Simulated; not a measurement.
# Rh3BTb, PBEsol +U with spin-orbit coupling: a self-consistent calculation at fixed positions

Program: an electronic-structure code (development build), plane waves with its own PAW datasets. The cell is strained, with displaced atoms. It was generated, and needn't be a real material.

## Input

Lengths are in Å, energies in eV and positions fractional. Keys for the starting density, mixing and convergence are left out.

```yaml
crystal:
  lattice:
    - [4.170722, 0.038397, 0.007613]
    - [0.038397, 4.245864, -0.025886]
    - [0.007613, -0.025886, 4.265336]
  atoms:
    - { symbol: Rh, position: [0.002229, 0.495001, 0.498971], spin: 1, spin_axis: [-0.26972, 0.88224, -0.38587] }
    - { symbol: Rh, position: [0.506415, 0.997683, 0.499206], spin: 1, spin_axis: [-0.26972, 0.88224, -0.38587] }
    - { symbol: Rh, position: [0.496613, 0.496009, 0.013865], spin: 1, spin_axis: [-0.26972, 0.88224, -0.38587] }
    - { symbol: B, position: [0.501549, 0.506215, 0.495966] }
    - { symbol: Tb, position: [0.993801, 0.998583, 0.011914], spin: 6, spin_axis: [-0.26972, 0.88224, -0.38587] }
kpoints:
  mp_grid: { grid: [4, 4, 4], shift: [0.0, 0.5, 0.0] }
magnetization:
  noncollinear: true
  spin_orbit: true
scf:
  occupations: { method: fermi_dirac, width: 0.0201 }
hamiltonian:
  pseudopotentials: { kind: paw_fr }
  xc: pbesol
  hubbard:
    projectors: all-electron-ortho-atomic
    sites: [{ species: Tb, l: f, u_eff: 3.58 }]
basis:
  ecutwfc: 420
```

## Result

- Free energy: -29025.4291 eV per cell, -5805.0858 eV per atom (its zero depends on the PAW datasets)
- Energy extrapolated to zero smearing: -29025.4258 eV per cell
- Valence electrons: 73
- k-points at the start of the run: 64
- Spin: spinor wavefunctions
- Total spin moment of the cell: about (0.0, 5.8, 0.0) μB

Electrons near each atom are the smooth valence density's integral over a sphere (radii in Å: Rh 1.40, B 1.15, Tb 1.40). The spheres may overlap, only waves up to 11 Å⁻¹ are summed, and the values aren't ionic charges. The spin moments are the program's own, under a smooth weight round each atom that overlaps its neighbours', so an atom can show some of a neighbour's spin and they needn't add up to the total.

| Atom | Electrons | Spin moment (x, y, z), μB |
|---|---|---|
| Rh 1 | 16.43 | 0.00, -0.06, 0.00 |
| Rh 2 | 16.40 | 0.00, -0.10, 0.00 |
| Rh 3 | 16.39 | 0.00, -0.08, 0.00 |
| B 4 | 3.34 | 0.00, -0.01, 0.00 |
| Tb 5 | 16.81 | -0.04, 5.73, -0.03 |

Eigenvalues of the Hubbard occupation matrices (spin and orbital together):

- Tb 5 4f: 0.01 0.01 0.01 0.01 0.01 0.02 1.00 1.00 1.00 1.00 1.00 1.00 1.00 1.00

Long-wave Fourier components of the smooth valence density, as its integral over the cell times exp(-iG·r), in electrons:

| h k l | d, Å | Re | Im |
|---|---|---|---|
| 0 0 1 | 4.265 | -1.11 | -2.46 |
| 0 1 0 | 4.245 | -1.01 | -0.35 |
| 1 0 0 | 4.170 | -1.00 | 0.64 |
| 0 1 -1 | 3.027 | 2.13 | -0.18 |
| 1 1 0 | 3.002 | 2.07 | 1.06 |
| 0 1 1 | 2.991 | 2.07 | 0.09 |
| 1 0 1 | 2.987 | 2.08 | 0.03 |
| 1 0 -1 | 2.976 | 2.04 | -0.18 |
| 1 -1 0 | 2.948 | 2.07 | 1.41 |
| 1 1 -1 | 2.462 | 34.8 | 2.26 |
| 1 1 1 | 2.448 | 34.8 | -0.57 |
| 1 -1 1 | 2.438 | 34.6 | -2.06 |
| 1 -1 -1 | 2.413 | 34.1 | 0.74 |
| 0 0 2 | 2.132 | 30.5 | -2.30 |

This state isn't known to be the ground state. An open f shell has many self-consistent states, and a run often ends in a higher one.
